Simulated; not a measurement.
# Pt4Y4Si4, a composed functional: a self-consistent calculation at fixed positions

Program: an electronic-structure code (development build), plane waves with its own PAW datasets. The cell is a known structure type with other elements put in, then strained and with its atoms displaced. It was generated, and needn't be a real material.

## Input

Lengths are in Å, energies in eV and positions fractional. Keys for the starting density, mixing and convergence are left out.

```yaml
crystal:
  lattice:
    - [7.029534, 0.00275, 0.017976]
    - [0.001627, 4.14683, -0.029285]
    - [0.020545, -0.056589, 8.01794]
  atoms:
    - { symbol: Pt, position: [0.136488, 0.248947, 0.066473] }
    - { symbol: Pt, position: [0.356767, 0.749658, 0.563659] }
    - { symbol: Pt, position: [0.64031, 0.243427, 0.440595] }
    - { symbol: Pt, position: [0.854274, 0.752871, 0.93531] }
    - { symbol: "Y", position: [0.018505, 0.260718, 0.681387] }
    - { symbol: "Y", position: [0.470558, 0.740862, 0.180115] }
    - { symbol: "Y", position: [0.518828, 0.25102, 0.820613] }
    - { symbol: "Y", position: [0.976209, 0.762879, 0.322144] }
    - { symbol: Si, position: [0.257884, 0.243152, 0.371845] }
    - { symbol: Si, position: [0.236397, 0.745651, 0.874798] }
    - { symbol: Si, position: [0.751624, 0.250465, 0.114763] }
    - { symbol: Si, position: [0.732344, 0.758982, 0.619332] }
kpoints:
  mp_grid: { grid: [3, 4, 3], shift: [0.5, 0.0, 0.5] }
magnetization:
  spin_polarized: false
scf:
  occupations: { method: fermi_dirac }
  lower_state_search: "off"
hamiltonian:
  pseudopotentials: { kind: paw }
  xc: { exchange: r2scan, correlation: pbesol }
basis:
  ecutwfc: 500
```

## Result

- Free energy: -68245.8530 eV per cell, -5687.1544 eV per atom (its zero depends on the PAW datasets)
- Energy extrapolated to zero smearing: -68245.7184 eV per cell
- Valence electrons: 132
- k-points at the start of the run: 19
- Spin: not polarised

Electrons near each atom are the smooth valence density's integral over a sphere (radii in Å: Pt 1.40, Y 1.40, Si 1.40). The spheres may overlap, only waves up to 11 Å⁻¹ are summed, and the values aren't ionic charges.

| Atom | Electrons |
|---|---|
| Pt 1 | 16.99 |
| Pt 2 | 16.99 |
| Pt 3 | 17.00 |
| Pt 4 | 17.00 |
| Y 5 | 8.86 |
| Y 6 | 8.88 |
| Y 7 | 8.88 |
| Y 8 | 8.87 |
| Si 9 | 3.47 |
| Si 10 | 3.45 |
| Si 11 | 3.44 |
| Si 12 | 3.49 |

Long-wave Fourier components of the smooth valence density, as its integral over the cell times exp(-iG·r), in electrons:

| h k l | d, Å | Re | Im |
|---|---|---|---|
| 0 0 1 | 8.017 | -0.23 | 0.34 |
| 1 0 0 | 7.029 | -0.06 | 0.09 |
| 1 0 1 | 5.299 | 20.8 | -0.17 |
| 1 0 -1 | 5.272 | 22.5 | 0.71 |
| 0 1 0 | 4.146 | 0.67 | -0.03 |
| 0 0 2 | 4.009 | 20.4 | -0.46 |
| 0 1 -1 | 3.704 | 1.05 | 0.62 |
| 0 1 1 | 3.662 | -2.20 | -0.86 |
| 1 1 0 | 3.573 | 0.66 | 0.47 |
| 1 -1 0 | 3.570 | 0.02 | 1.12 |
| 2 0 0 | 3.515 | 7.12 | 0.36 |
| 1 0 2 | 3.490 | -24.4 | 1.23 |
| 1 0 -2 | 3.475 | 23.3 | 1.34 |
| 1 -1 1 | 3.279 | 29.2 | -0.74 |

This state isn't known to be the ground state.
